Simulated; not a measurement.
# Pd2GdAl3, a composed functional: a self-consistent calculation at fixed positions

Program: an electronic-structure code (development build), plane waves with its own PAW datasets. The cell is a known structure type with other elements put in, then strained and with its atoms displaced. It was generated, and needn't be a real material.

## Input

Lengths are in Å, energies in eV and positions fractional. Keys for the starting density, mixing and convergence are left out.

```yaml
crystal:
  lattice:
    - [2.661885, 4.603427, -0.002782]
    - [-2.643741, 4.592952, 0.000316]
    - [-0.002404, -0.001105, 4.138255]
  atoms:
    - { symbol: Pd, position: [0.338995, 0.314484, 0.993178] }
    - { symbol: Pd, position: [0.626762, 0.676407, 0.00742] }
    - { symbol: Gd, position: [0.043344, 0.984485, 0.007808] }
    - { symbol: Al, position: [0.47927, 0.547575, 0.501938] }
    - { symbol: Al, position: [0.523439, 0.003648, 0.445789] }
    - { symbol: Al, position: [0.977565, 0.515688, 0.503293] }
kpoints:
  mp_grid: { grid: [4, 4, 4], shift: [0.5, 0.5, 0.0] }
magnetization:
  spin_polarized: false
scf:
  occupations: { method: fermi_dirac, width: 0.0525 }
  lower_state_search: "off"
hamiltonian:
  pseudopotentials: { kind: paw }
  xc: { exchange: slater, correlation: pbe }
basis:
  ecutwfc: 420
```

## Result

- Free energy: -24136.1909 eV per cell, -4022.6985 eV per atom (its zero depends on the PAW datasets)
- Energy extrapolated to zero smearing: -24136.0006 eV per cell
- Valence electrons: 63
- k-points at the start of the run: 32
- Spin: not polarised

Electrons near each atom are the smooth valence density's integral over a sphere (radii in Å: Pd 1.40, Gd 1.40, Al 1.40). The spheres may overlap, only waves up to 11 Å⁻¹ are summed, and the values aren't ionic charges.

| Atom | Electrons |
|---|---|
| Pd 1 | 17.52 |
| Pd 2 | 17.67 |
| Gd 3 | 15.91 |
| Al 4 | 2.52 |
| Al 5 | 2.58 |
| Al 6 | 2.33 |

Long-wave Fourier components of the smooth valence density, as its integral over the cell times exp(-iG·r), in electrons:

| h k l | d, Å | Re | Im |
|---|---|---|---|
| 1 0 0 | 4.604 | -6.35 | -5.48 |
| 1 1 0 | 4.598 | -1.12 | -4.30 |
| 0 1 0 | 4.588 | -0.04 | 1.59 |
| 0 0 1 | 4.138 | 37.7 | -1.12 |
| 1 0 -1 | 3.079 | -4.42 | -4.42 |
| 1 1 -1 | 3.077 | 1.45 | -2.86 |
| 1 0 1 | 3.076 | -3.00 | -4.74 |
| 1 1 1 | 3.075 | -0.57 | -3.69 |
| 0 1 1 | 3.074 | 2.30 | -0.19 |
| 0 1 -1 | 3.072 | 0.26 | 1.19 |
| 2 1 0 | 2.659 | 28.0 | 0.83 |
| 1 -1 0 | 2.653 | 28.6 | -1.70 |
| 1 2 0 | 2.650 | 29.5 | 2.86 |
| 2 0 0 | 2.302 | 2.75 | -5.00 |

This state isn't known to be the ground state.
